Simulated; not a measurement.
# AlCl2Cu, PBE with spin-orbit coupling: a self-consistent calculation at fixed positions

Program: an electronic-structure code (development build), plane waves with its own PAW datasets. The cell is a known structure type with other elements put in, then strained and with its atoms displaced. It was generated, and needn't be a real material.

## Input

Lengths are in Å, energies in eV and positions fractional. Keys for the starting density, mixing and convergence are left out.

```yaml
crystal:
  lattice:
    - [-0.01119, -1.944568, 3.02427]
    - [0.825673, -1.347192, -2.806007]
    - [6.362539, 1.416859, 2.821015]
  atoms:
    - { symbol: Al, position: [0.527695, 0.493366, 0.487613] }
    - { symbol: Cl, position: [0.854099, 0.168173, 0.369846] }
    - { symbol: Cl, position: [0.092938, 0.865189, 0.653858] }
    - { symbol: Cu, position: [0.987559, 0.003319, 0.012173], spin: 1, spin_axis: [0.8958, 0.19948, 0.39718] }
kpoints:
  mp_grid: { grid: [6, 6, 3], shift: [0.5, 0.0, 0.5] }
magnetization:
  noncollinear: true
  spin_orbit: true
scf:
  occupations: { method: fermi_dirac }
hamiltonian:
  pseudopotentials: { kind: paw_fr }
  xc: pbe
basis:
  ecutwfc: 420
```

## Result

- Free energy: -9318.7740 eV per cell, -2329.6935 eV per atom (its zero depends on the PAW datasets)
- Energy extrapolated to zero smearing: -9318.7483 eV per cell
- Valence electrons: 36
- k-points at the start of the run: 108
- Spin: spinor wavefunctions, with every site's spin moment under 0.01 μB

Electrons near each atom are the smooth valence density's integral over a sphere (radii in Å: Al 1.40, Cl 1.28, Cu 1.40). The spheres may overlap, only waves up to 11 Å⁻¹ are summed, and the values aren't ionic charges.

| Atom | Electrons |
|---|---|
| Al 1 | 3.55 |
| Cl 2 | 6.74 |
| Cl 3 | 6.54 |
| Cu 4 | 18.15 |

Long-wave Fourier components of the smooth valence density, as its integral over the cell times exp(-iG·r), in electrons:

| h k l | d, Å | Re | Im |
|---|---|---|---|
| 0 0 1 | 6.886 | 8.23 | -0.96 |
| 0 0 2 | 3.443 | 14.5 | -2.00 |
| 1 0 0 | 3.066 | 19.2 | 2.12 |
| 1 0 1 | 2.964 | 15.4 | 0.03 |
| 1 -1 1 | 2.890 | 19.4 | 1.54 |
| 1 -1 0 | 2.850 | 13.6 | 1.06 |
| 0 1 0 | 2.760 | 17.2 | -0.72 |
| 1 0 -1 | 2.661 | 8.24 | 0.62 |
| 0 1 -1 | 2.658 | 15.4 | 0.75 |
| 1 -1 2 | 2.512 | 8.56 | -1.41 |
| 0 1 1 | 2.475 | 8.30 | -0.34 |
| 1 0 2 | 2.474 | 8.82 | -1.08 |
| 1 -1 -1 | 2.434 | 9.66 | 1.19 |
| 0 0 3 | 2.295 | 15.8 | -3.77 |

This state isn't known to be the ground state.
